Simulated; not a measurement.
# Au3RbSe2, ωPBEh: a self-consistent calculation at fixed positions

Program: an electronic-structure code (development build), plane waves with its own PAW datasets. The cell is strained, with displaced atoms. It was generated, and needn't be a real material.

## Input

Lengths are in Å, energies in eV and positions fractional. Keys for the starting density, mixing and convergence are left out.

```yaml
crystal:
  lattice:
    - [6.053849, -0.004139, -0.163469]
    - [-3.030509, 5.187393, 0.174962]
    - [-0.139719, 0.092009, 5.300138]
  atoms:
    - { symbol: Au, position: [0.495142, 0.002727, 0.002939] }
    - { symbol: Au, position: [0.001328, 0.478546, 0.013] }
    - { symbol: Au, position: [0.491024, 0.47869, 0.008771] }
    - { symbol: Rb, position: [0.991379, 0.991152, 0.483072] }
    - { symbol: Se, position: [0.656545, 0.324099, 0.340921] }
    - { symbol: Se, position: [0.35257, 0.667503, 0.691824] }
kpoints:
  mp_grid: { grid: [2, 2, 2], shift: [0, 0, 0] }
magnetization:
  spin_polarized: false
scf:
  occupations: { method: fermi_dirac, width: 0.0109 }
hamiltonian:
  pseudopotentials: { kind: paw }
  xc: wpbeh
basis:
  ecutwfc: 420
```

## Result

The hybrid ran on the mesh above. Its free energy and density were then corrected to a 4×4×4 mesh, by adding the change that a PBE run showed between the two meshes.

- Free energy: -53634.4079 eV per cell, -8939.0680 eV per atom (its zero depends on the PAW datasets)
- Valence electrons: 98
- k-points at the start of the run: 8
- Spin: not polarised

Electrons near each atom are the smooth valence density's integral over a sphere (radii in Å: Au 1.40, Rb 1.40, Se 1.40). The spheres may overlap, only waves up to 11 Å⁻¹ are summed, and the values aren't ionic charges.

| Atom | Electrons |
|---|---|
| Au 1 | 17.91 |
| Au 2 | 17.84 |
| Au 3 | 18.05 |
| Rb 4 | 7.46 |
| Se 5 | 15.23 |
| Se 6 | 15.27 |

Long-wave Fourier components of the smooth valence density, as the integral over the cell of the density times exp(-iG·r), in electrons:

| h k l | d, Å | Re | Im |
|---|---|---|---|
| 0 0 1 | 5.292 | 29.0 | -1.93 |
| 1 0 0 | 5.224 | -25.4 | -0.70 |
| 1 -1 0 | 5.223 | -21.7 | 0.96 |
| 0 1 0 | 5.183 | -22.2 | -4.54 |
| 1 -1 -1 | 3.842 | 5.54 | 1.40 |
| 1 0 -1 | 3.771 | -30.5 | -1.78 |
| 0 1 1 | 3.770 | -33.0 | -2.09 |
| 1 0 1 | 3.666 | 5.07 | -5.40 |
| 0 1 -1 | 3.639 | 5.90 | -2.07 |
| 1 -1 1 | 3.604 | -32.4 | 2.56 |
| 2 -1 0 | 3.024 | 13.9 | 1.38 |
| 1 1 0 | 3.000 | 13.7 | 0.98 |
| 1 -2 0 | 3.000 | 13.8 | -3.51 |
| 2 -1 -1 | 2.688 | -25.9 | 1.37 |

This state isn't known to be the ground state.
